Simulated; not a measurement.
# Sr2H2I2, Hartree-Fock: a self-consistent calculation at fixed positions

Program: an electronic-structure code (development build), plane waves with its own PAW datasets. The cell is strained, with displaced atoms. It was generated, and needn't be a real material.

## Input

Lengths are in Å, energies in eV and positions fractional. Keys for the starting density, mixing and convergence are left out.

```yaml
crystal:
  lattice:
    - [4.385463, 0.015587, -0.008937]
    - [0.015587, 4.443235, -0.015899]
    - [-0.017278, -0.030735, 8.550364]
  atoms:
    - { symbol: Sr, position: [0.981598, 0.477983, 0.202244] }
    - { symbol: Sr, position: [0.475344, 0.013305, 0.786778] }
    - { symbol: H, position: [0.019037, 0.014315, 0.002016] }
    - { symbol: H, position: [0.506314, 0.484258, 0.985154] }
    - { symbol: I, position: [0.996214, 0.49079, 0.688077] }
    - { symbol: I, position: [0.51774, 0.983102, 0.308045] }
kpoints:
  mp_grid: { grid: [3, 3, 1], shift: [0, 0, 0] }
magnetization:
  spin_polarized: false
scf:
  occupations: { method: fermi_dirac }
hamiltonian:
  pseudopotentials: { kind: paw }
  xc: hf
basis:
  ecutwfc: 420
```

## Result

The hybrid ran on the mesh above. Its free energy and density were then corrected to a 4×4×2 mesh, by adding the change that a PBE run showed between the two meshes.

- Free energy: -21944.3969 eV per cell, -3657.3995 eV per atom (its zero depends on the PAW datasets)
- Valence electrons: 56
- k-points at the start of the run: 5
- Spin: not polarised

Electrons near each atom are the smooth valence density's integral over a sphere (radii in Å: Sr 1.40, H 0.66, I 1.40). The spheres may overlap, only waves up to 11 Å⁻¹ are summed, and the values aren't ionic charges.

| Atom | Electrons |
|---|---|
| Sr 1 | 7.91 |
| Sr 2 | 7.91 |
| H 3 | 0.63 |
| H 4 | 0.63 |
| I 5 | 15.23 |
| I 6 | 15.23 |

Long-wave Fourier components of the smooth valence density, as its integral over the cell times exp(-iG·r), in electrons:

| h k l | d, Å | Re | Im |
|---|---|---|---|
| 0 0 1 | 8.550 | -4.86 | 0.11 |
| 0 1 0 | 4.443 | -0.01 | -1.02 |
| 1 0 0 | 4.385 | 0.11 | 1.44 |
| 0 0 2 | 4.275 | -27.5 | -1.05 |
| 0 1 -1 | 3.954 | -1.68 | 10.9 |
| 0 1 1 | 3.931 | 1.53 | -12.4 |
| 1 0 -1 | 3.908 | -2.49 | -12.2 |
| 1 0 1 | 3.896 | 2.65 | 10.7 |
| 1 1 0 | 3.132 | -28.6 | -2.48 |
| 1 -1 0 | 3.110 | -28.3 | 1.45 |
| 0 1 -2 | 3.092 | 0.69 | -18.5 |
| 0 1 2 | 3.070 | -1.99 | 19.0 |
| 1 0 -2 | 3.067 | 0.60 | 18.1 |
| 1 0 2 | 3.055 | 0.63 | -19.8 |

This state isn't known to be the ground state.
